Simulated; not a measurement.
# N2CeSr, LDA with spin-orbit coupling: a self-consistent calculation at fixed positions

Program: an electronic-structure code (development build), plane waves with its own PAW datasets. The cell matches entry 1532026 of the Crystallography Open Database, at 0.998 times its volume per atom.

## Input

Lengths are in Å, energies in eV and positions fractional. Keys for the starting density, mixing and convergence are left out.

```yaml
crystal:
  lattice:
    - [1.809911, 3.134856, 0.0]
    - [-1.809911, 3.134856, 0.0]
    - [-1.809911, 1.044949, 5.98273]
  atoms:
    - { symbol: "N", position: [0.2361, 0.5278, 0.7083] }
    - { symbol: "N", position: [0.7639, 0.4722, 0.2917] }
    - { symbol: Ce, position: [0.5, 0.0, 0.5], spin: 1, spin_axis: [-0.2856, 0.16489, 0.94406] }
    - { symbol: Sr, position: [0.0, 0.0, 0.0] }
kpoints:
  mp_grid: { grid: [6, 6, 3], shift: [0.0, 0.0, 0.5] }
magnetization:
  noncollinear: true
  spin_orbit: true
scf:
  occupations: { method: fermi_dirac, width: 0.0122 }
hamiltonian:
  pseudopotentials: { kind: paw_fr }
  xc: lda
basis:
  ecutwfc: 420
```

## Result

- Free energy: -10601.1299 eV per cell, -2650.2825 eV per atom (its zero depends on the PAW datasets)
- Energy extrapolated to zero smearing: -10601.1299 eV per cell
- Valence electrons: 32
- k-points at the start of the run: 56
- Spin: spinor wavefunctions, with every site's spin moment under 0.01 μB

Electrons near each atom are the smooth valence density's integral over a sphere (radii in Å: N 1.02, Ce 1.40, Sr 1.40). The spheres may overlap, only waves up to 11 Å⁻¹ are summed, and the values aren't ionic charges.

| Atom | Electrons |
|---|---|
| N 1 | 4.74 |
| N 2 | 4.74 |
| Ce 3 | 9.47 |
| Sr 4 | 8.15 |

Long-wave Fourier components of the smooth valence density, as its integral over the cell times exp(-iG·r), in electrons:

| h k l | d, Å | Re | Im |
|---|---|---|---|
| 0 0 1 | 5.983 | -3.73 | 0.00 |
| 0 1 1 | 3.088 | 0.71 | 0.00 |
| 1 0 0 | 3.088 | 0.71 | 0.00 |
| 1 1 0 | 3.088 | 0.71 | 0.00 |
| 0 0 2 | 2.991 | 3.10 | 0.00 |
| 0 1 0 | 2.959 | 2.25 | 0.00 |
| 1 0 -1 | 2.959 | 2.25 | 0.00 |
| 1 1 1 | 2.959 | 2.25 | 0.00 |
| 1 1 -1 | 2.570 | 12.8 | 0.00 |
| 0 1 2 | 2.570 | 12.8 | 0.00 |
| 1 0 1 | 2.570 | 12.8 | 0.00 |
| 0 1 -1 | 2.361 | 2.83 | 0.00 |
| 1 0 -2 | 2.361 | 2.83 | 0.00 |
| 1 1 2 | 2.361 | 2.83 | 0.00 |

This state isn't known to be the ground state. An open f shell has many self-consistent states, and a run often ends in a higher one.
